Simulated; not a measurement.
# Ba2Si2Zn2, PBE: a self-consistent calculation at fixed positions

Program: an electronic-structure code (development build), plane waves with its own PAW datasets. The cell is strained, with displaced atoms. It was generated, and needn't be a real material.

## Input

Lengths are in Å, energies in eV and positions fractional. Keys for the starting density, mixing and convergence are left out.

```yaml
crystal:
  lattice:
    - [1.993171, 3.722316, 0.012058]
    - [-2.216563, 3.851291, -0.185371]
    - [0.435767, -0.220857, 9.468111]
  atoms:
    - { symbol: Ba, position: [0.021458, 0.002744, 0.994017] }
    - { symbol: Ba, position: [0.001244, 0.021486, 0.510411] }
    - { symbol: Si, position: [0.462269, 0.298167, 0.237516] }
    - { symbol: Si, position: [0.687926, 0.628167, 0.747001] }
    - { symbol: Zn, position: [0.300369, 0.317888, 0.731452] }
    - { symbol: Zn, position: [0.749051, 0.572183, 0.229729] }
kpoints:
  mp_grid: { grid: [5, 5, 2], shift: [0.0, 0.5, 0.5] }
magnetization:
  spin_polarized: false
scf:
  occupations: { method: fermi_dirac }
  lower_state_search: "off"
hamiltonian:
  pseudopotentials: { kind: paw }
  xc: pbe
basis:
  ecutwfc: 420
```

## Result

- Free energy: -19809.4363 eV per cell, -3301.5727 eV per atom (its zero depends on the PAW datasets)
- Energy extrapolated to zero smearing: -19809.4032 eV per cell
- Valence electrons: 52
- k-points at the start of the run: 25
- Spin: not polarised

Electrons near each atom are the smooth valence density's integral over a sphere (radii in Å: Ba 1.40, Si 1.40, Zn 1.40). The spheres may overlap, only waves up to 11 Å⁻¹ are summed, and the values aren't ionic charges.

| Atom | Electrons |
|---|---|
| Ba 1 | 7.44 |
| Ba 2 | 7.44 |
| Si 3 | 3.43 |
| Si 4 | 3.43 |
| Zn 5 | 11.51 |
| Zn 6 | 11.48 |

Long-wave Fourier components of the smooth valence density, as the integral over the cell of the density times exp(-iG·r), in electrons:

| h k l | d, Å | Re | Im |
|---|---|---|---|
| 0 0 1 | 9.431 | 0.35 | 0.94 |
| 0 0 2 | 4.715 | -12.6 | -5.80 |
| 1 1 0 | 3.779 | -1.96 | -3.40 |
| 0 1 0 | 3.757 | -4.58 | -5.63 |
| 0 1 -1 | 3.620 | -10.0 | -2.33 |
| 1 0 0 | 3.580 | 3.88 | 1.02 |
| 1 1 -1 | 3.560 | 11.3 | 1.51 |
| 1 1 1 | 3.458 | -10.7 | -4.78 |
| 1 0 1 | 3.413 | 15.8 | 0.22 |
| 0 1 1 | 3.374 | 8.96 | 5.95 |
| 1 0 -1 | 3.285 | -15.3 | 2.98 |
| 0 0 3 | 3.144 | -0.42 | 0.98 |
| 0 1 -2 | 3.097 | 20.4 | 1.04 |
| 1 1 -2 | 3.011 | 17.2 | -1.44 |

This state isn't known to be the ground state.
